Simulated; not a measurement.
# Pu2O2Br2, PBE: a self-consistent calculation at fixed positions

Program: an electronic-structure code (development build), plane waves with its own PAW datasets. The cell matches entry 9009178 of the Crystallography Open Database, at 1.043 times its volume per atom.

## Input

Lengths are in Å, energies in eV and positions fractional. Keys for the starting density, mixing and convergence are left out.

```yaml
crystal:
  lattice:
    - [4.078533, 0.0, 0.0]
    - [0.0, 4.078533, 0.0]
    - [0.0, 0.0, 7.677418]
  atoms:
    - { symbol: Pu, position: [0.0, 0.5, 0.16] }
    - { symbol: Pu, position: [0.5, 0.0, 0.84] }
    - { symbol: O, position: [0.0, 0.0, 0.0] }
    - { symbol: O, position: [0.5, 0.5, 0.0] }
    - { symbol: Br, position: [0.0, 0.5, 0.64] }
    - { symbol: Br, position: [0.5, 0.0, 0.36] }
kpoints:
  mp_grid: { grid: [5, 5, 3], shift: [0.0, 0.0, 0.5] }
magnetization:
  spin_polarized: false
scf:
  occupations: { method: fermi_dirac }
  lower_state_search: "off"
hamiltonian:
  pseudopotentials: { kind: paw }
  xc: pbe
basis:
  ecutwfc: 420
```

## Result

- Free energy: -36849.7036 eV per cell, -6141.6173 eV per atom (its zero depends on the PAW datasets)
- Energy extrapolated to zero smearing: -36849.1255 eV per cell
- Valence electrons: 58
- k-points at the start of the run: 12
- Spin: not polarised

Electrons near each atom are the smooth valence density's integral over a sphere (radii in Å: Pu 1.40, O 0.95, Br 1.40). The spheres may overlap, only waves up to 11 Å⁻¹ are summed, and the values aren't ionic charges.

| Atom | Electrons |
|---|---|
| Pu 1 | 13.19 |
| Pu 2 | 13.19 |
| O 3 | 5.67 |
| O 4 | 5.67 |
| Br 5 | 6.08 |
| Br 6 | 6.08 |

Long-wave Fourier components of the smooth valence density, as the integral over the cell of the density times exp(-iG·r), in electrons:

| h k l | d, Å | Re | Im |
|---|---|---|---|
| 0 0 1 | 7.677 | 18.6 | 0.00 |
| 0 0 2 | 3.839 | 0.46 | 0.00 |
| 0 1 1 | 3.602 | 0.00 | 9.48 |
| 0 1 -1 | 3.602 | 0.00 | -9.48 |
| 1 0 1 | 3.602 | 0.00 | -9.48 |
| 1 0 -1 | 3.602 | 0.00 | 9.48 |
| 1 1 0 | 2.884 | -10.6 | 0.00 |
| 1 -1 0 | 2.884 | -10.6 | 0.00 |
| 0 1 2 | 2.795 | 0.00 | 17.2 |
| 0 1 -2 | 2.795 | 0.00 | -17.2 |
| 1 0 2 | 2.795 | 0.00 | -17.2 |
| 1 0 -2 | 2.795 | 0.00 | 17.2 |
| 1 1 1 | 2.700 | 4.36 | 0.00 |
| 1 1 -1 | 2.700 | 4.36 | 0.00 |

This state isn't known to be the ground state.
